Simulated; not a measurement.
# Se6Al4, r2SCAN: a self-consistent calculation at fixed positions

Program: an electronic-structure code (development build), plane waves with its own PAW datasets. The cell is a crystal's, with a point defect. It was generated, and needn't be a real material. It carries a charge of -2 e.

## Input

Lengths are in Å, energies in eV and positions fractional. Keys for the starting density, mixing and convergence are left out.

```yaml
crystal:
  lattice:
    - [-0.012833, 6.654817, 0.043156]
    - [5.834148, -3.338545, -0.036249]
    - [3.788823, -0.047403, -6.118895]
  atoms:
    - { symbol: Se, position: [0.801645, 0.380561, 0.96722] }
    - { symbol: Se, position: [0.581509, 0.344584, 0.491094] }
    - { symbol: Se, position: [0.075847, 0.996821, 0.002072] }
    - { symbol: Al, position: [0.918729, 0.990245, 0.50657] }
    - { symbol: Se, position: [0.410847, 0.664087, 0.988184] }
    - { symbol: Se, position: [0.234487, 0.67095, 0.496119] }
    - { symbol: Al, position: [0.428115, 0.058311, 0.900707] }
    - { symbol: Al, position: [0.633856, 0.09141, 0.39102] }
    - { symbol: Al, position: [0.127626, 0.411649, 0.871802] }
    - { symbol: Se, position: [0.288805, 0.402254, 0.400294] }
kpoints:
  mp_grid: { grid: [3, 4, 3], shift: [0.0, 0.0, 0.5] }
magnetization:
  spin_polarized: false
scf:
  occupations: { method: cold, width: 0.1864 }
  lower_state_search: "off"
hamiltonian:
  pseudopotentials: { kind: paw }
  xc: r2scan
total_charge: -2
basis:
  ecutwfc: 500
```

## Result

- Free energy: -35015.5172 eV per cell, -3501.5517 eV per atom (its zero depends on the PAW datasets)
- Energy extrapolated to zero smearing: -35015.5160 eV per cell
- Valence electrons: 110
- k-points at the start of the run: 19
- Spin: not polarised

Electrons near each atom are the smooth valence density's integral over a sphere (radii in Å: Se 1.40, Al 1.40). The spheres may overlap, only waves up to 11 Å⁻¹ are summed, and the values aren't ionic charges.

| Atom | Electrons |
|---|---|
| Se 1 | 15.32 |
| Se 2 | 15.49 |
| Se 3 | 15.34 |
| Al 4 | 2.19 |
| Se 5 | 15.41 |
| Se 6 | 15.39 |
| Al 7 | 2.36 |
| Al 8 | 2.38 |
| Al 9 | 2.81 |
| Se 10 | 15.59 |

Long-wave Fourier components of the smooth valence density, as the integral over the cell of the density times exp(-iG·r), in electrons:

| h k l | d, Å | Re | Im |
|---|---|---|---|
| 0 0 1 | 6.109 | 1.62 | -4.32 |
| 0 1 1 | 5.532 | 14.2 | 11.8 |
| 1 0 0 | 5.531 | -8.97 | -21.2 |
| 1 -1 0 | 5.512 | -3.08 | 3.09 |
| 0 1 0 | 4.947 | -25.5 | -6.47 |
| 1 -1 -1 | 4.905 | -2.82 | 9.18 |
| 1 0 1 | 4.843 | 9.01 | 16.7 |
| 1 0 -1 | 3.619 | 23.1 | 10.7 |
| 1 -1 1 | 3.584 | 6.22 | -6.30 |
| 0 1 2 | 3.579 | -6.14 | -13.1 |
| 1 -2 -1 | 3.361 | 20.6 | -38.5 |
| 1 1 1 | 3.349 | 17.0 | -39.9 |
| 2 -1 0 | 3.327 | 29.7 | -18.5 |
| 0 1 -1 | 3.121 | 18.6 | 3.54 |

This state isn't known to be the ground state.
